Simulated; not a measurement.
# Na2Bi2As2, PBE with spin-orbit coupling: a self-consistent calculation at fixed positions

Program: an electronic-structure code (development build), plane waves with its own PAW datasets. The cell is a known structure type with other elements put in, at an estimated volume. It was generated, and needn't be a real material.

## Input

Lengths are in Å, energies in eV and positions fractional. Keys for the starting density, mixing and convergence are left out.

```yaml
crystal:
  lattice:
    - [4.302803, 0.0, 0.0]
    - [-2.151402, 3.72634, 0.0]
    - [0.0, 0.0, 10.078923]
  atoms:
    - { symbol: Na, position: [0.0, 0.0, 0.0] }
    - { symbol: Na, position: [0.0, 0.0, 0.5] }
    - { symbol: Bi, position: [0.3333, 0.6667, 0.75] }
    - { symbol: Bi, position: [0.6666, 0.3333, 0.25] }
    - { symbol: As, position: [0.3333, 0.6667, 0.25] }
    - { symbol: As, position: [0.6666, 0.3333, 0.75] }
kpoints:
  mp_grid: { grid: [5, 5, 2], shift: [0.0, 0.0, 0.0] }
magnetization:
  noncollinear: true
  spin_orbit: true
scf:
  occupations: { method: fermi_dirac, width: 0.0714 }
hamiltonian:
  pseudopotentials: { kind: paw_fr }
  xc: pbe
basis:
  ecutwfc: 420
```

## Result

- Free energy: -37558.8085 eV per cell, -6259.8014 eV per atom (its zero depends on the PAW datasets)
- Energy extrapolated to zero smearing: -37558.7710 eV per cell
- Valence electrons: 78
- k-points at the start of the run: 18
- Spin: spinor wavefunctions, with every site's spin moment under 0.01 μB

Electrons near each atom are the smooth valence density's integral over a sphere (radii in Å: Na 1.40, Bi 1.40, As 1.40). The spheres may overlap, only waves up to 11 Å⁻¹ are summed, and the values aren't ionic charges.

| Atom | Electrons |
|---|---|
| Na 1 | 8.17 |
| Na 2 | 8.17 |
| Bi 3 | 13.23 |
| Bi 4 | 13.23 |
| As 5 | 14.39 |
| As 6 | 14.39 |

Long-wave Fourier components of the smooth valence density, as its integral over the cell times exp(-iG·r), in electrons:

| h k l | d, Å | Re | Im |
|---|---|---|---|
| 0 0 2 | 5.040 | -33.3 | 0.00 |
| 0 1 0 | 3.726 | -6.91 | 0.00 |
| 1 0 0 | 3.726 | -6.92 | -0.01 |
| 1 -1 0 | 3.726 | -6.92 | -0.01 |
| 0 1 1 | 3.495 | 3.23 | 0.00 |
| 0 1 -1 | 3.495 | -3.23 | 0.00 |
| 1 0 1 | 3.495 | -3.23 | 0.00 |
| 1 0 -1 | 3.495 | 3.23 | 0.00 |
| 1 -1 1 | 3.495 | 3.23 | 0.00 |
| 1 -1 -1 | 3.495 | -3.23 | 0.00 |
| 0 1 2 | 2.996 | 31.2 | 0.00 |
| 0 1 -2 | 2.996 | 31.2 | 0.00 |
| 1 0 2 | 2.996 | 31.2 | 0.01 |
| 1 0 -2 | 2.996 | 31.2 | 0.01 |

This state isn't known to be the ground state.
